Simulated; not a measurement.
# O4Na2Cu2, r2SCAN +U: a self-consistent calculation at fixed positions

Program: an electronic-structure code (development build), plane waves with its own PAW datasets. The cell matches entry 1527508 of the Crystallography Open Database, at 0.984 times its volume per atom. It carries a charge of +1 e.

## Input

Lengths are in Å, energies in eV and positions fractional. Keys for the starting density, mixing and convergence are left out.

```yaml
crystal:
  lattice:
    - [5.46682947, 0.0, 0.0]
    - [-4.10048019, 5.21827573, 0.0]
    - [-1.36817951, -0.03339182, 3.15998857]
  atoms:
    - { symbol: O, position: [0.4025, 0.23, 0.92] }
    - { symbol: O, position: [0.9025, 0.23, 0.92] }
    - { symbol: O, position: [0.0975, 0.77, 0.08] }
    - { symbol: O, position: [0.5975, 0.77, 0.08] }
    - { symbol: Na, position: [0.25, 0.5, 0.5] }
    - { symbol: Na, position: [0.75, 0.5, 0.5] }
    - { symbol: Cu, position: [0.0, 0.0, 0.0] }
    - { symbol: Cu, position: [0.5, 0.0, 0.0] }
kpoints:
  mp_grid: { grid: [5, 4, 6], shift: [0.5, 0.0, 0.5] }
magnetization:
  spin_polarized: true
scf:
  occupations: { method: gaussian, width: 0.0345 }
hamiltonian:
  pseudopotentials: { kind: paw }
  xc: r2scan
  hubbard:
    projectors: all-electron-ortho-atomic
    sites: [{ species: Cu, l: d, u: 2.94, j: 0.55 }]
total_charge: 1
basis:
  ecutwfc: 500
```

## Result

- Free energy: -18517.4817 eV per cell, -2314.6852 eV per atom (its zero depends on the PAW datasets)
- Energy extrapolated to zero smearing: -18517.4809 eV per cell
- Valence electrons: 79
- k-points at the start of the run: 60
- Spin: collinear
- Total spin moment of the cell: about -1.0 μB

Electrons near each atom are the smooth valence density's integral over a sphere (radii in Å: O 0.95, Na 1.40, Cu 1.40). The spheres may overlap, only waves up to 11 Å⁻¹ are summed, and the values aren't ionic charges. The spin moments are the program's own, from other spheres that don't overlap.

| Atom | Electrons | Spin moment, μB |
|---|---|---|
| O 1 | 5.58 | -0.17 |
| O 2 | 5.58 | -0.17 |
| O 3 | 5.58 | -0.17 |
| O 4 | 5.58 | -0.17 |
| Na 5 | 8.40 | 0.00 |
| Na 6 | 8.40 | 0.00 |
| Cu 7 | 19.67 | -0.11 |
| Cu 8 | 19.67 | -0.11 |

Long-wave Fourier components of the smooth valence density, as the integral over the cell of the density times exp(-iG·r), in electrons:

| h k l | d, Å | Re | Im |
|---|---|---|---|
| 0 1 0 | 5.218 | 20.9 | 0.00 |
| 0 0 1 | 3.160 | 31.7 | 0.00 |
| 0 1 -1 | 2.716 | 34.1 | 0.00 |
| 0 1 1 | 2.690 | 49.5 | 0.00 |
| 0 2 0 | 2.609 | 23.9 | 0.00 |
| 2 -1 -1 | 2.442 | 5.27 | 0.00 |
| 2 -2 0 | 2.441 | 5.27 | 0.00 |
| 2 -2 -1 | 2.437 | 24.6 | 0.00 |
| 2 -1 0 | 2.437 | 24.6 | 0.00 |
| 2 0 -1 | 2.039 | 43.1 | 0.00 |
| 2 -3 0 | 2.039 | 43.1 | 0.00 |
| 2 -3 -1 | 2.031 | 16.3 | 0.00 |
| 2 0 0 | 2.030 | 16.3 | 0.00 |
| 0 2 -1 | 2.022 | 0.46 | 0.00 |

This state isn't known to be the ground state.
